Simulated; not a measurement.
# Pd2F, a composed functional: a self-consistent calculation at fixed positions

Program: an electronic-structure code (development build), plane waves with its own PAW datasets. The cell is a known structure type with other elements put in, at an estimated volume. It was generated, and needn't be a real material.

## Input

Lengths are in Å, energies in eV and positions fractional. Keys for the starting density, mixing and convergence are left out.

```yaml
crystal:
  lattice:
    - [0.0, 3.694299, 0.0]
    - [3.694299, 0.0, 0.0]
    - [1.84715, 1.84715, -4.300959]
  atoms:
    - { symbol: Pd, position: [0.75, 0.25, 0.5], spin: 1.0 }
    - { symbol: Pd, position: [0.25, 0.75, 0.5], spin: -1.0 }
    - { symbol: F, position: [0.0, 0.0, 0.0] }
kpoints:
  mp_grid: { grid: [3, 3, 3], shift: [0, 0, 0] }
magnetization:
  spin_polarized: true
scf:
  occupations: { method: fermi_dirac }
hamiltonian:
  pseudopotentials: { kind: paw }
  xc: { preset: r2scan0, exx: 0.082 }
basis:
  ecutwfc: 500
```

## Result

The hybrid ran on the mesh above. Its free energy and density were then corrected to a 5×5×4 mesh, by adding the change that an r2SCAN run showed between the two meshes.

- Free energy: -14776.5581 eV per cell, -4925.5194 eV per atom (its zero depends on the PAW datasets)
- Valence electrons: 43
- k-points at the start of the run: 6
- Spin: collinear
- Total spin moment of the cell: about -0.6 μB

Electrons near each atom are the smooth valence density's integral over a sphere (radii in Å: Pd 1.40, F 0.96). The spheres may overlap, only waves up to 11 Å⁻¹ are summed, and the values aren't ionic charges. The spin moments are the program's own, from other spheres that don't overlap.

| Atom | Electrons | Spin moment, μB |
|---|---|---|
| Pd 1 | 17.03 | -0.32 |
| Pd 2 | 17.03 | -0.32 |
| F 3 | 6.59 | -0.01 |

Long-wave Fourier components of the smooth valence density, as its integral over the cell times exp(-iG·r), in electrons:

| h k l | d, Å | Re | Im |
|---|---|---|---|
| 0 0 1 | 4.301 | -22.4 | 0.00 |
| 0 1 0 | 3.394 | 5.84 | 0.00 |
| 0 1 1 | 3.394 | 5.84 | 0.00 |
| 1 0 0 | 3.394 | 5.84 | 0.00 |
| 1 0 1 | 3.394 | 5.84 | 0.00 |
| 1 1 1 | 2.612 | -15.5 | 0.00 |
| 1 -1 0 | 2.612 | -15.5 | 0.00 |
| 0 1 2 | 2.265 | 4.51 | 0.00 |
| 0 1 -1 | 2.265 | 4.51 | 0.00 |
| 1 0 2 | 2.265 | 4.51 | 0.00 |
| 1 0 -1 | 2.265 | 4.51 | 0.00 |
| 1 1 2 | 2.233 | 21.9 | 0.00 |
| 1 -1 1 | 2.233 | 21.9 | 0.00 |
| 1 -1 -1 | 2.233 | 21.9 | 0.00 |

This state isn't known to be the ground state.
